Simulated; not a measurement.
# Al8Cu4Mg4, PBE: a self-consistent calculation at fixed positions

Program: an electronic-structure code (development build), plane waves with its own PAW datasets. The cell is a slab in vacuum. It was generated, and needn't be a real material.

## Input

Lengths are in Å, energies in eV and positions fractional. Keys for the starting density, mixing and convergence are left out.

```yaml
crystal:
  lattice:
    - [6.853519, 0.0, 0.0]
    - [-0.013437, -4.950865, 0.0]
    - [0.0, 0.0, 16.238528]
  atoms:
    - { symbol: Al, position: [0.93068, 0.526768, 0.208115] }
    - { symbol: Al, position: [0.903532, 0.881775, 0.424844] }
    - { symbol: Al, position: [0.441772, 0.799534, 0.027349] }
    - { symbol: Al, position: [0.436802, 0.053487, 0.248357] }
    - { symbol: Al, position: [0.093174, 0.758664, 0.041167] }
    - { symbol: Al, position: [0.041109, 0.091047, 0.261139] }
    - { symbol: Al, position: [0.5549, 0.566984, 0.187812] }
    - { symbol: Al, position: [0.554781, 0.881166, 0.420745] }
    - { symbol: Cu, position: [0.756534, 0.528815, 0.068165] }
    - { symbol: Cu, position: [0.730114, 0.840863, 0.295755] }
    - { symbol: Cu, position: [0.236526, 0.780916, 0.170925] }
    - { symbol: Cu, position: [0.248667, 0.122466, 0.390566] }
    - { symbol: Mg, position: [0.744015, 0.069818, 0.122944] }
    - { symbol: Mg, position: [0.752201, 0.357346, 0.357904] }
    - { symbol: Mg, position: [0.269356, 0.248507, 0.101676] }
    - { symbol: Mg, position: [0.25164, 0.611038, 0.333231] }
kpoints:
  mp_grid: { grid: [3, 4, 1], shift: [0.0, 0.0, 0.0] }
magnetization:
  spin_polarized: false
scf:
  occupations: { method: fermi_dirac }
  lower_state_search: "off"
hamiltonian:
  pseudopotentials: { kind: paw }
  xc: pbe
basis:
  ecutwfc: 420
```

## Result

- Free energy: -38491.5359 eV per cell, -2405.7210 eV per atom (its zero depends on the PAW datasets)
- Energy extrapolated to zero smearing: -38491.4118 eV per cell
- Valence electrons: 140
- k-points at the start of the run: 7
- Spin: not polarised

Electrons near each atom are the smooth valence density's integral over a sphere (radii in Å: Al 1.40, Cu 1.40, Mg 1.40). The spheres may overlap, only waves up to 11 Å⁻¹ are summed, and the values aren't ionic charges.

| Atom | Electrons |
|---|---|
| Al 1 | 2.32 |
| Al 2 | 2.06 |
| Al 3 | 2.01 |
| Al 4 | 2.32 |
| Al 5 | 2.11 |
| Al 6 | 2.30 |
| Al 7 | 2.31 |
| Al 8 | 2.15 |
| Cu 9 | 18.55 |
| Cu 10 | 18.97 |
| Cu 11 | 19.00 |
| Cu 12 | 18.49 |
| Mg 13 | 9.01 |
| Mg 14 | 8.99 |
| Mg 15 | 9.00 |
| Mg 16 | 8.99 |

Long-wave Fourier components of the smooth valence density, as its integral over the cell times exp(-iG·r), in electrons:

| h k l | d, Å | Re | Im |
|---|---|---|---|
| 0 0 1 | 16.238 | 12.2 | -98.1 |
| 0 0 2 | 8.119 | -15.1 | -3.01 |
| 1 0 0 | 6.854 | -1.71 | 0.22 |
| 1 0 1 | 6.314 | -1.48 | 12.8 |
| 1 0 -1 | 6.314 | 2.07 | 10.4 |
| 0 0 3 | 5.413 | 16.3 | -37.8 |
| 1 0 2 | 5.237 | 5.11 | 1.56 |
| 1 0 -2 | 5.237 | -3.91 | 3.84 |
| 0 1 0 | 4.951 | 6.80 | 13.9 |
| 0 1 1 | 4.736 | -0.86 | 0.02 |
| 0 1 -1 | 4.736 | -31.4 | 18.7 |
| 1 0 3 | 4.248 | -7.20 | 19.7 |
| 1 0 -3 | 4.248 | 3.45 | 20.5 |
| 0 1 2 | 4.227 | -1.78 | -9.08 |

This state isn't known to be the ground state.
